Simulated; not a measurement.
# Fe2, PBEsol: a self-consistent calculation at fixed positions

Program: an electronic-structure code (development build), plane waves with its own PAW datasets. The cell is a known structure type with other elements put in, at an estimated volume. It was generated, and needn't be a real material.

## Input

Lengths are in Å, energies in eV and positions fractional. Keys for the starting density, mixing and convergence are left out.

```yaml
crystal:
  lattice:
    - [2.45942185, 0.04063772, -0.0176575]
    - [-1.21929218, 2.2041248, -0.01591242]
    - [0.1003112, 0.03868096, 4.24389439]
  atoms:
    - { symbol: Fe, position: [0.358584773, 0.638605195, 0.254974775], spin: 3.11, spin_axis: [0.0, 0.0, 1.0] }
    - { symbol: Fe, position: [0.703824034, 0.32935218, 0.752329061], spin: 3.11, spin_axis: [0.95661, 0.0, -0.29137] }
kpoints:
  mp_grid: { grid: [8, 8, 4], shift: [0.0, 0.5, 0.5] }
magnetization:
  noncollinear: true
  spin_orbit: false
scf:
  occupations: { method: fermi_dirac }
hamiltonian:
  pseudopotentials: { kind: paw }
  xc: pbesol
basis:
  ecutwfc: 420
```

## Result

The moments were held by a constraint that the input above leaves out: spin_locking {"lock_directions": true}.

- Free energy: -8897.3216 eV per cell, -4448.6608 eV per atom (its zero depends on the PAW datasets)
- Energy extrapolated to zero smearing: -8897.2642 eV per cell
- Valence electrons: 32
- k-points at the start of the run: 128
- Spin: spinor wavefunctions
- Total spin moment of the cell: about (1.7, 0.0, 1.3) μB

Electrons near each atom are the smooth valence density's integral over a sphere (radii in Å: Fe 1.40). The spheres may overlap, only waves up to 11 Å⁻¹ are summed, and the values aren't ionic charges. The spin moments are the program's own, under a smooth weight round each atom that overlaps its neighbours', so an atom can show some of a neighbour's spin and they needn't add up to the total.

| Atom | Electrons | Spin moment (x, y, z), μB |
|---|---|---|
| Fe 1 | 15.99 | 0.01, 0.00, 1.76 |
| Fe 2 | 15.99 | 1.69, 0.00, -0.50 |

Long-wave Fourier components of the smooth valence density, as its integral over the cell times exp(-iG·r), in electrons:

| h k l | d, Å | Re | Im |
|---|---|---|---|
| 0 0 1 | 4.245 | -0.22 | 0.01 |
| 0 1 0 | 2.224 | -10.3 | -1.04 |
| 1 0 0 | 2.172 | -8.24 | 1.64 |
| 1 -1 0 | 2.133 | -7.88 | 2.41 |
| 0 0 2 | 2.122 | -17.6 | 0.81 |
| 0 1 -1 | 1.972 | -13.4 | -1.66 |
| 0 1 1 | 1.968 | 13.6 | 1.06 |
| 1 0 1 | 1.944 | -13.9 | 3.09 |
| 1 0 -1 | 1.923 | 14.0 | -2.45 |
| 1 -1 1 | 1.918 | 13.4 | -4.45 |
| 1 -1 -1 | 1.894 | -13.3 | 3.74 |
| 0 1 -2 | 1.537 | 7.01 | 1.03 |
| 0 1 2 | 1.534 | 6.71 | 0.37 |
| 1 0 2 | 1.528 | 5.69 | -1.41 |
